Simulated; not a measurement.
# Rb, PBE: a self-consistent calculation at fixed positions

Program: an electronic-structure code (development build), plane waves with its own PAW datasets. The system is an isolated atom, molecule or cluster in a periodic box.

## Input

Lengths are in Å, energies in eV and positions fractional. Keys for the starting density, mixing and convergence are left out.

```yaml
crystal:
  lattice:
    - [5.512641, 0.0, 0.0]
    - [0.0, 8.758378, 0.0]
    - [0.0, 0.0, 7.525583]
  atoms:
    - { symbol: Rb, position: [0.326855, 0.572841, 0.957321] }
kpoints:
  mp_grid: { grid: [1, 1, 1], shift: [0.0, 0.0, 0.0] }
magnetization:
  spin_polarized: false
scf:
  occupations: { method: fermi_dirac }
  lower_state_search: "off"
hamiltonian:
  pseudopotentials: { kind: paw }
  xc: pbe
basis:
  ecutwfc: 420
```

## Result

- Free energy: -3267.3234 eV per cell, -3267.3234 eV per atom (its zero depends on the PAW datasets)
- Energy extrapolated to zero smearing: -3267.2541 eV per cell
- Valence electrons: 9
- k-points at the start of the run: 1
- Spin: not polarised

Electrons near each atom are the smooth valence density's integral over a sphere (radii in Å: Rb 1.40). The spheres may overlap, only waves up to 11 Å⁻¹ are summed, and the values aren't ionic charges.

| Atom | Electrons |
|---|---|
| Rb 1 | 7.42 |

Long-wave Fourier components of the smooth valence density, as its integral over the cell times exp(-iG·r), in electrons:

| h k l | d, Å | Re | Im |
|---|---|---|---|
| 0 1 0 | 8.758 | -7.06 | 3.48 |
| 0 0 1 | 7.526 | 7.22 | 1.99 |
| 0 1 1 | 5.708 | -6.70 | 1.28 |
| 0 1 -1 | 5.708 | -5.10 | 4.53 |
| 1 0 0 | 5.513 | -3.05 | -5.81 |
| 1 1 0 | 4.665 | 4.91 | 3.58 |
| 1 -1 0 | 4.665 | 0.15 | 6.08 |
| 1 0 1 | 4.447 | -1.26 | -5.78 |
| 1 0 -1 | 4.447 | -4.04 | -4.33 |
| 0 2 0 | 4.379 | 3.64 | -4.74 |
| 1 1 1 | 3.965 | 3.42 | 4.30 |
| 1 1 -1 | 3.965 | 5.13 | 1.94 |
| 1 -1 1 | 3.965 | -1.32 | 5.33 |
| 1 -1 -1 | 3.965 | 1.59 | 5.26 |

This state isn't known to be the ground state.
